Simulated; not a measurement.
# Sn2Ag2Sr, PBE: a self-consistent calculation at fixed positions

Program: an electronic-structure code (development build), plane waves with its own PAW datasets. The cell is a known structure type with other elements put in, then strained and with its atoms displaced. It was generated, and needn't be a real material.

## Input

Lengths are in Å, energies in eV and positions fractional. Keys for the starting density, mixing and convergence are left out.

```yaml
crystal:
  lattice:
    - [-0.01683, 4.708924, -0.114751]
    - [4.587579, -0.01683, 0.018197]
    - [2.263191, 2.485941, -5.735815]
  atoms:
    - { symbol: Sn, position: [0.397314, 0.386299, 0.248395] }
    - { symbol: Sn, position: [0.550441, 0.571972, 0.833804] }
    - { symbol: Ag, position: [0.697074, 0.234611, 0.532017] }
    - { symbol: Ag, position: [0.297469, 0.742646, 0.50769] }
    - { symbol: Sr, position: [0.973681, 0.978774, 0.016627] }
kpoints:
  mp_grid: { grid: [4, 4, 3], shift: [0.0, 0.5, 0.5] }
magnetization:
  spin_polarized: false
scf:
  occupations: { method: fermi_dirac }
  lower_state_search: "off"
hamiltonian:
  pseudopotentials: { kind: paw }
  xc: pbe
basis:
  ecutwfc: 420
```

## Result

- Free energy: -30774.2508 eV per cell, -6154.8502 eV per atom (its zero depends on the PAW datasets)
- Energy extrapolated to zero smearing: -30774.2248 eV per cell
- Valence electrons: 76
- k-points at the start of the run: 24
- Spin: not polarised

Electrons near each atom are the smooth valence density's integral over a sphere (radii in Å: Sn 1.40, Ag 1.40, Sr 1.40). The spheres may overlap, only waves up to 11 Å⁻¹ are summed, and the values aren't ionic charges.

| Atom | Electrons |
|---|---|
| Sn 1 | 12.57 |
| Sn 2 | 12.52 |
| Ag 3 | 18.08 |
| Ag 4 | 18.11 |
| Sr 5 | 8.04 |

Long-wave Fourier components of the smooth valence density, as its integral over the cell times exp(-iG·r), in electrons:

| h k l | d, Å | Re | Im |
|---|---|---|---|
| 0 0 1 | 5.682 | -19.6 | 1.78 |
| 1 0 1 | 4.424 | -0.53 | 0.97 |
| 1 0 0 | 4.274 | -21.4 | -2.11 |
| 0 1 0 | 4.265 | -10.1 | -1.35 |
| 0 1 1 | 4.243 | -7.56 | 2.08 |
| 1 -1 0 | 3.296 | -3.13 | 2.15 |
| 1 1 1 | 3.273 | -3.91 | 2.54 |
| 1 0 2 | 3.024 | 8.74 | -2.22 |
| 0 1 -1 | 2.932 | 6.40 | 2.42 |
| 0 1 2 | 2.910 | 7.69 | -2.36 |
| 1 -1 1 | 2.901 | 30.6 | -5.18 |
| 1 0 -1 | 2.882 | 16.5 | 3.82 |
| 1 1 2 | 2.872 | 28.5 | -3.55 |
| 0 0 2 | 2.841 | 15.8 | -0.19 |

This state isn't known to be the ground state.
